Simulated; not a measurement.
# Ru8V4, r2SCAN: a self-consistent calculation at fixed positions

Program: an electronic-structure code (development build), plane waves with its own PAW datasets. The cell is a known structure type with other elements put in, then strained and with its atoms displaced. It was generated, and needn't be a real material.

## Input

Lengths are in Å, energies in eV and positions fractional. Keys for the starting density, mixing and convergence are left out.

```yaml
crystal:
  lattice:
    - [5.993697, -0.019232, -0.046231]
    - [-0.014122, 4.334047, 0.040312]
    - [-0.063461, 0.075357, 7.970625]
  atoms:
    - { symbol: Ru, position: [0.164546, 0.252406, 0.565094] }
    - { symbol: Ru, position: [0.321744, 0.753551, 0.077806] }
    - { symbol: Ru, position: [0.698376, 0.245887, 0.925011] }
    - { symbol: Ru, position: [0.833071, 0.798223, 0.394723] }
    - { symbol: Ru, position: [0.048029, 0.241326, 0.199337] }
    - { symbol: Ru, position: [0.483299, 0.723797, 0.672083] }
    - { symbol: Ru, position: [0.537494, 0.278886, 0.296713] }
    - { symbol: Ru, position: [0.993378, 0.707214, 0.811346] }
    - { symbol: V, position: [0.720576, 0.275722, 0.597899] }
    - { symbol: V, position: [0.747215, 0.736104, 0.085823] }
    - { symbol: V, position: [0.244508, 0.209108, 0.886022] }
    - { symbol: V, position: [0.252338, 0.737079, 0.392307] }
kpoints:
  mp_grid: { grid: [3, 4, 3], shift: [0.5, 0.5, 0.5] }
magnetization:
  spin_polarized: false
scf:
  occupations: { method: fermi_dirac }
  lower_state_search: "off"
hamiltonian:
  pseudopotentials: { kind: paw }
  xc: r2scan
basis:
  ecutwfc: 500
```

## Result

- Free energy: -58788.3576 eV per cell, -4899.0298 eV per atom (its zero depends on the PAW datasets)
- Energy extrapolated to zero smearing: -58788.1257 eV per cell
- Valence electrons: 180
- k-points at the start of the run: 18
- Spin: not polarised

Electrons near each atom are the smooth valence density's integral over a sphere (radii in Å: Ru 1.40, V 1.40). The spheres may overlap, only waves up to 11 Å⁻¹ are summed, and the values aren't ionic charges.

| Atom | Electrons |
|---|---|
| Ru 1 | 14.97 |
| Ru 2 | 15.04 |
| Ru 3 | 15.01 |
| Ru 4 | 14.99 |
| Ru 5 | 14.85 |
| Ru 6 | 14.87 |
| Ru 7 | 14.85 |
| Ru 8 | 14.86 |
| V 9 | 12.07 |
| V 10 | 12.21 |
| V 11 | 12.04 |
| V 12 | 12.20 |

Long-wave Fourier components of the smooth valence density, as its integral over the cell times exp(-iG·r), in electrons:

| h k l | d, Å | Re | Im |
|---|---|---|---|
| 0 0 1 | 7.969 | 0.14 | -3.76 |
| 1 0 0 | 5.993 | 1.33 | -1.19 |
| 1 0 -1 | 4.826 | 0.50 | 1.97 |
| 1 0 1 | 4.754 | 0.40 | 1.34 |
| 0 1 0 | 4.333 | -3.57 | -0.54 |
| 0 0 2 | 3.984 | 1.58 | 1.94 |
| 0 1 1 | 3.837 | 3.88 | -1.90 |
| 0 1 -1 | 3.777 | -0.89 | 5.46 |
| 1 -1 0 | 3.522 | 1.35 | -0.63 |
| 1 1 0 | 3.501 | 4.90 | -2.16 |
| 1 0 -2 | 3.342 | 0.91 | -7.20 |
| 1 0 2 | 3.295 | -3.71 | 9.83 |
| 1 -1 -1 | 3.251 | -8.14 | 0.48 |
| 1 1 1 | 3.213 | 1.71 | -5.78 |

This state isn't known to be the ground state.
